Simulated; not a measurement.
# Sr2S2Cu2F2Au, PBE: a self-consistent calculation at fixed positions

Program: an electronic-structure code (development build), plane waves with its own PAW datasets. The cell is a crystal's, with a point defect. It was generated, and needn't be a real material.

## Input

Lengths are in Å, energies in eV and positions fractional. Keys for the starting density, mixing and convergence are left out.

```yaml
crystal:
  lattice:
    - [4.189495, -0.072004, 0.024689]
    - [-0.072004, 4.305063, -0.017141]
    - [0.054039, -0.037519, 9.398041]
  atoms:
    - { symbol: Sr, position: [0.247546, 0.259993, 0.16874] }
    - { symbol: Sr, position: [0.739223, 0.741235, 0.830305] }
    - { symbol: S, position: [0.240431, 0.246845, 0.656174] }
    - { symbol: S, position: [0.751209, 0.744883, 0.335546] }
    - { symbol: Cu, position: [0.250338, 0.745645, 0.0003] }
    - { symbol: Cu, position: [0.74516, 0.251647, 0.000989] }
    - { symbol: F, position: [0.266703, 0.768938, 0.511146] }
    - { symbol: F, position: [0.747673, 0.246046, 0.50495] }
    - { symbol: Au, position: [0.387019, 0.449119, 0.47522] }
kpoints:
  mp_grid: { grid: [4, 4, 2], shift: [0.5, 0.5, 0.0] }
magnetization:
  spin_polarized: false
scf:
  occupations: { method: fermi_dirac }
  lower_state_search: "off"
hamiltonian:
  pseudopotentials: { kind: paw }
  xc: pbe
basis:
  ecutwfc: 420
```

## Result

- Free energy: -36896.5301 eV per cell, -4099.6145 eV per atom (its zero depends on the PAW datasets)
- Energy extrapolated to zero smearing: -36896.4462 eV per cell
- Valence electrons: 103
- k-points at the start of the run: 16
- Spin: not polarised

Electrons near each atom are the smooth valence density's integral over a sphere (radii in Å: Sr 1.40, S 1.32, Cu 1.40, F 0.96, Au 1.40). The spheres may overlap, only waves up to 11 Å⁻¹ are summed, and the values aren't ionic charges.

| Atom | Electrons |
|---|---|
| Sr 1 | 8.25 |
| Sr 2 | 8.20 |
| S 3 | 5.78 |
| S 4 | 5.27 |
| Cu 5 | 18.52 |
| Cu 6 | 18.52 |
| F 7 | 7.36 |
| F 8 | 6.83 |
| Au 9 | 20.38 |

Long-wave Fourier components of the smooth valence density, as its integral over the cell times exp(-iG·r), in electrons:

| h k l | d, Å | Re | Im |
|---|---|---|---|
| 0 0 1 | 9.397 | 8.31 | -2.40 |
| 0 0 2 | 4.699 | 49.8 | 2.92 |
| 0 1 0 | 4.303 | -14.4 | -4.78 |
| 1 0 0 | 4.188 | -12.2 | -9.29 |
| 0 1 -1 | 3.924 | 16.2 | 2.30 |
| 0 1 1 | 3.901 | 6.14 | 6.94 |
| 1 0 1 | 3.841 | 4.98 | 10.2 |
| 1 0 -1 | 3.809 | 15.2 | 7.51 |
| 0 1 -2 | 3.186 | 1.90 | -0.29 |
| 0 1 2 | 3.161 | -22.2 | -7.79 |
| 1 0 2 | 3.144 | -20.8 | -10.8 |
| 0 0 3 | 3.132 | 4.18 | -3.71 |
| 1 0 -2 | 3.109 | 1.55 | -4.44 |
| 1 -1 0 | 3.053 | -14.7 | 4.77 |

This state isn't known to be the ground state.
